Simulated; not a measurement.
# Tl2Au6Fe4, PBEsol: a self-consistent calculation at fixed positions

Program: an electronic-structure code (development build), plane waves with its own PAW datasets. The cell is a known structure type with other elements put in, at an estimated volume. It was generated, and needn't be a real material.

## Input

Lengths are in Å, energies in eV and positions fractional. Keys for the starting density, mixing and convergence are left out.

```yaml
crystal:
  lattice:
    - [4.802064, 0.0, 0.0]
    - [0.0, 5.719951, 0.0]
    - [0.0, 0.0, 7.674088]
  atoms:
    - { symbol: Tl, position: [0.25, 0.5, 0.57444] }
    - { symbol: Tl, position: [0.75, 0.5, 0.42556] }
    - { symbol: Au, position: [0.25, 0.20949, 0.78478] }
    - { symbol: Au, position: [0.25, 0.79051, 0.78478] }
    - { symbol: Au, position: [0.75, 0.79051, 0.21522] }
    - { symbol: Au, position: [0.75, 0.20949, 0.21522] }
    - { symbol: Au, position: [0.0, 0.0, 0.0] }
    - { symbol: Au, position: [0.5, 0.0, 0.0] }
    - { symbol: Fe, position: [0.25, 0.0, 0.3741] }
    - { symbol: Fe, position: [0.75, 0.0, 0.6259] }
    - { symbol: Fe, position: [0.25, 0.5, 0.1328] }
    - { symbol: Fe, position: [0.75, 0.5, 0.8672] }
kpoints:
  mp_grid: { grid: [4, 3, 3], shift: [0.5, 0.0, 0.0] }
magnetization:
  spin_polarized: false
scf:
  occupations: { method: fermi_dirac }
  lower_state_search: "off"
hamiltonian:
  pseudopotentials: { kind: paw }
  xc: pbesol
basis:
  ecutwfc: 420
```

## Result

- Free energy: -118404.1025 eV per cell, -9867.0085 eV per atom (its zero depends on the PAW datasets)
- Energy extrapolated to zero smearing: -118403.5703 eV per cell
- Valence electrons: 204
- k-points at the start of the run: 8
- Spin: not polarised

Electrons near each atom are the smooth valence density's integral over a sphere (radii in Å: Tl 1.40, Au 1.40, Fe 1.40). The spheres may overlap, only waves up to 11 Å⁻¹ are summed, and the values aren't ionic charges.

| Atom | Electrons |
|---|---|
| Tl 1 | 11.93 |
| Tl 2 | 11.93 |
| Au 3 | 18.59 |
| Au 4 | 18.59 |
| Au 5 | 18.59 |
| Au 6 | 18.59 |
| Au 7 | 18.92 |
| Au 8 | 18.92 |
| Fe 9 | 15.03 |
| Fe 10 | 15.03 |
| Fe 11 | 15.02 |
| Fe 12 | 15.02 |

Long-wave Fourier components of the smooth valence density, as its integral over the cell times exp(-iG·r), in electrons:

| h k l | d, Å | Re | Im |
|---|---|---|---|
| 0 0 1 | 7.674 | 28.5 | 0.00 |
| 0 1 0 | 5.720 | 28.1 | 0.00 |
| 0 1 1 | 4.586 | 13.4 | 0.00 |
| 0 1 -1 | 4.586 | 13.4 | 0.00 |
| 1 0 1 | 4.071 | 26.2 | 0.00 |
| 1 0 -1 | 4.071 | -26.2 | 0.00 |
| 0 0 2 | 3.837 | -15.3 | 0.00 |
| 1 1 1 | 3.317 | 6.28 | 0.00 |
| 1 1 -1 | 3.317 | -6.28 | 0.00 |
| 1 -1 1 | 3.317 | 6.28 | 0.00 |
| 1 -1 -1 | 3.317 | -6.28 | 0.00 |
| 0 1 2 | 3.187 | 6.72 | 0.00 |
| 0 1 -2 | 3.187 | 6.72 | 0.00 |
| 1 0 2 | 2.998 | 8.75 | 0.00 |

This state isn't known to be the ground state.
